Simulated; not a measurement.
# Pt6V2, a composed functional: a self-consistent calculation at fixed positions

Program: an electronic-structure code (development build), plane waves with its own PAW datasets. The cell is a crystal's, with a point defect. It was generated, and needn't be a real material.

## Input

Lengths are in Å, energies in eV and positions fractional. Keys for the starting density, mixing and convergence are left out.

```yaml
crystal:
  lattice:
    - [3.943655, 0.032788, -3.927488]
    - [0.018006, 3.922039, -0.014783]
    - [3.961513, 0.003223, 3.945346]
  atoms:
    - { symbol: Pt, position: [0.004463, 0.996304, 0.001398] }
    - { symbol: V, position: [0.50052, 0.980473, 0.496618] }
    - { symbol: Pt, position: [0.252705, 0.496723, 0.744616] }
    - { symbol: Pt, position: [0.7474, 0.494417, 0.246527] }
    - { symbol: V, position: [0.991774, 0.994014, 0.490391] }
    - { symbol: Pt, position: [0.500288, 0.997817, 0.004927] }
    - { symbol: Pt, position: [0.252769, 0.48873, 0.247915] }
    - { symbol: Pt, position: [0.751572, 0.499791, 0.75944] }
kpoints:
  mp_grid: { grid: [3, 5, 3], shift: [0.0, 0.5, 0.5] }
magnetization:
  spin_polarized: false
scf:
  occupations: { method: gaussian, width: 0.0555 }
  lower_state_search: "off"
hamiltonian:
  pseudopotentials: { kind: paw }
  xc: { exchange: rpbe, correlation: lyp }
basis:
  ecutwfc: 420
```

## Result

- Free energy: -80972.5845 eV per cell, -10121.5731 eV per atom (its zero depends on the PAW datasets)
- Energy extrapolated to zero smearing: -80972.5791 eV per cell
- Valence electrons: 134
- k-points at the start of the run: 23
- Spin: not polarised

Electrons near each atom are the smooth valence density's integral over a sphere (radii in Å: Pt 1.40, V 1.40). The spheres may overlap, only waves up to 11 Å⁻¹ are summed, and the values aren't ionic charges.

| Atom | Electrons |
|---|---|
| Pt 1 | 17.14 |
| V 2 | 12.14 |
| Pt 3 | 17.08 |
| Pt 4 | 17.13 |
| V 5 | 12.12 |
| Pt 6 | 17.15 |
| Pt 7 | 17.12 |
| Pt 8 | 17.10 |

Long-wave Fourier components of the smooth valence density, as its integral over the cell times exp(-iG·r), in electrons:

| h k l | d, Å | Re | Im |
|---|---|---|---|
| 0 0 1 | 5.591 | 9.30 | -1.56 |
| 1 0 0 | 5.565 | -0.65 | 0.21 |
| 1 0 1 | 3.952 | 0.08 | 0.72 |
| 1 0 -1 | 3.936 | 0.00 | 0.20 |
| 0 1 0 | 3.922 | -6.90 | 0.38 |
| 1 1 0 | 3.224 | -0.14 | -0.45 |
| 0 1 1 | 3.212 | 4.17 | -2.19 |
| 0 1 -1 | 3.209 | 6.01 | 0.21 |
| 1 -1 0 | 3.188 | 1.15 | 0.77 |
| 1 1 1 | 2.797 | 0.00 | -1.15 |
| 0 0 2 | 2.796 | -4.40 | 0.30 |
| 1 1 -1 | 2.789 | -0.01 | -0.78 |
| 2 0 0 | 2.783 | -4.58 | 0.72 |
| 1 -1 1 | 2.771 | -0.08 | -3.00 |

This state isn't known to be the ground state.
